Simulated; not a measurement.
# Pb2Pd6, PBE with spin-orbit coupling: a self-consistent calculation at fixed positions

Program: an electronic-structure code (development build), plane waves with its own PAW datasets. The cell is strained, with displaced atoms. It was generated, and needn't be a real material.

## Input

Lengths are in Å, energies in eV and positions fractional. Keys for the starting density, mixing and convergence are left out.

```yaml
crystal:
  lattice:
    - [8.162779, 0.105767, -0.207691]
    - [0.052883, 4.086359, -0.092203]
    - [-0.103845, -0.092203, 4.040657]
  atoms:
    - { symbol: Pb, position: [0.02209, 0.043122, 0.061109] }
    - { symbol: Pb, position: [0.509033, 0.96656, 0.937675] }
    - { symbol: Pd, position: [0.982002, 0.500064, 0.559634] }
    - { symbol: Pd, position: [0.517634, 0.583659, 0.444908] }
    - { symbol: Pd, position: [0.206253, 0.954835, 0.49399] }
    - { symbol: Pd, position: [0.770304, 0.942866, 0.43723] }
    - { symbol: Pd, position: [0.247437, 0.539792, 0.020435] }
    - { symbol: Pd, position: [0.740176, 0.4804, 0.005675] }
kpoints:
  mp_grid: { grid: [3, 5, 5], shift: [0.5, 0.5, 0.0] }
magnetization:
  noncollinear: true
  spin_orbit: true
scf:
  occupations: { method: fermi_dirac }
hamiltonian:
  pseudopotentials: { kind: paw_fr }
  xc: pbe
basis:
  ecutwfc: 420
```

## Result

- Free energy: -65738.5544 eV per cell, -8217.3193 eV per atom (its zero depends on the PAW datasets)
- Energy extrapolated to zero smearing: -65738.5188 eV per cell
- Valence electrons: 136
- k-points at the start of the run: 38
- Spin: spinor wavefunctions, with every site's spin moment under 0.01 μB

Electrons near each atom are the smooth valence density's integral over a sphere (radii in Å: Pb 1.40, Pd 1.40). The spheres may overlap, only waves up to 11 Å⁻¹ are summed, and the values aren't ionic charges.

| Atom | Electrons |
|---|---|
| Pb 1 | 12.47 |
| Pb 2 | 12.26 |
| Pd 3 | 17.45 |
| Pd 4 | 17.50 |
| Pd 5 | 17.62 |
| Pd 6 | 17.48 |
| Pd 7 | 17.38 |
| Pd 8 | 17.42 |

Long-wave Fourier components of the smooth valence density, as the integral over the cell of the density times exp(-iG·r), in electrons:

| h k l | d, Å | Re | Im |
|---|---|---|---|
| 1 0 0 | 8.153 | 5.86 | 3.21 |
| 0 1 0 | 4.082 | -8.46 | 17.2 |
| 2 0 0 | 4.077 | -7.38 | -9.71 |
| 0 0 1 | 4.034 | -7.57 | -7.80 |
| 1 0 -1 | 3.690 | -8.39 | -4.60 |
| 1 1 0 | 3.686 | 6.42 | -12.9 |
| 1 -1 0 | 3.615 | 0.97 | 5.39 |
| 1 0 1 | 3.545 | -3.01 | -0.85 |
| 2 0 -1 | 2.942 | -8.96 | -8.09 |
| 0 1 -1 | 2.935 | -12.8 | -7.83 |
| 2 1 0 | 2.920 | -2.80 | -7.18 |
| 2 -1 0 | 2.850 | -5.75 | -1.55 |
| 1 1 -1 | 2.810 | 0.16 | 14.8 |
| 0 1 1 | 2.808 | -7.35 | -14.3 |

This state isn't known to be the ground state.
